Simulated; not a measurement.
# K4S8Ge2, r2SCAN: a self-consistent calculation at fixed positions

Program: an electronic-structure code (development build), plane waves with its own PAW datasets. The cell is a crystal's, with a point defect. It was generated, and needn't be a real material.

## Input

Lengths are in Å, energies in eV and positions fractional. Keys for the starting density, mixing and convergence are left out.

```yaml
crystal:
  lattice:
    - [0.100491, 7.169585, -0.082606]
    - [7.19806, -3.484349, 0.149793]
    - [-2.134339, 3.64919, -7.875782]
  atoms:
    - { symbol: K, position: [0.158957, 0.038103, 0.713532] }
    - { symbol: K, position: [0.845075, 0.958895, 0.277489] }
    - { symbol: K, position: [0.420393, 0.688487, 0.849252] }
    - { symbol: K, position: [0.58329, 0.309782, 0.153817] }
    - { symbol: S, position: [0.151676, 0.601261, 0.294457] }
    - { symbol: Ge, position: [0.851589, 0.394454, 0.700141] }
    - { symbol: S, position: [0.320891, 0.89052, 0.251363] }
    - { symbol: Ge, position: [0.682221, 0.10289, 0.734306] }
    - { symbol: S, position: [0.123853, 0.350654, 0.091618] }
    - { symbol: S, position: [0.866035, 0.64994, 0.904405] }
    - { symbol: S, position: [0.308752, 0.625105, 0.462716] }
    - { symbol: S, position: [0.158533, 0.376497, 0.53404] }
    - { symbol: S, position: [0.682499, 0.370678, 0.536823] }
    - { symbol: S, position: [0.846477, 0.631862, 0.456767] }
kpoints:
  mp_grid: { grid: [3, 3, 3], shift: [0.0, 0.5, 0.5] }
magnetization:
  spin_polarized: false
scf:
  occupations: { method: gaussian, width: 0.1011 }
  lower_state_search: "off"
hamiltonian:
  pseudopotentials: { kind: paw }
  xc: r2scan
basis:
  ecutwfc: 500
```

## Result

- Free energy: -22026.7034 eV per cell, -1573.3360 eV per atom (its zero depends on the PAW datasets)
- Energy extrapolated to zero smearing: -22026.6860 eV per cell
- Valence electrons: 112
- k-points at the start of the run: 14
- Spin: not polarised

Electrons near each atom are the smooth valence density's integral over a sphere (radii in Å: K 1.40, S 1.32, Ge 1.40). The spheres may overlap, only waves up to 11 Å⁻¹ are summed, and the values aren't ionic charges.

| Atom | Electrons |
|---|---|
| K 1 | 7.80 |
| K 2 | 7.81 |
| K 3 | 7.81 |
| K 4 | 7.80 |
| S 5 | 5.68 |
| Ge 6 | 13.86 |
| S 7 | 5.23 |
| Ge 8 | 12.93 |
| S 9 | 5.34 |
| S 10 | 5.41 |
| S 11 | 5.53 |
| S 12 | 5.61 |
| S 13 | 5.44 |
| S 14 | 5.43 |

Long-wave Fourier components of the smooth valence density, as its integral over the cell times exp(-iG·r), in electrons:

| h k l | d, Å | Re | Im |
|---|---|---|---|
| 0 0 1 | 7.799 | -12.4 | 14.9 |
| 0 1 0 | 6.950 | -10.9 | -9.07 |
| 1 0 0 | 6.213 | 6.62 | 13.4 |
| 1 -1 1 | 6.156 | 5.43 | -13.0 |
| 0 1 -1 | 6.122 | -6.70 | 2.01 |
| 1 0 1 | 5.747 | -22.4 | -1.41 |
| 1 -1 0 | 5.549 | -22.5 | 1.75 |
| 0 1 1 | 4.583 | 15.0 | 2.93 |
| 1 -1 2 | 4.337 | 7.61 | 4.88 |
| 1 0 -1 | 4.287 | 6.74 | -3.21 |
| 1 1 0 | 4.057 | 9.45 | -0.10 |
| 1 -2 1 | 3.956 | 9.75 | 0.20 |
| 0 1 -2 | 3.906 | 6.23 | 6.75 |
| 0 0 2 | 3.900 | -25.8 | -6.68 |

This state isn't known to be the ground state.
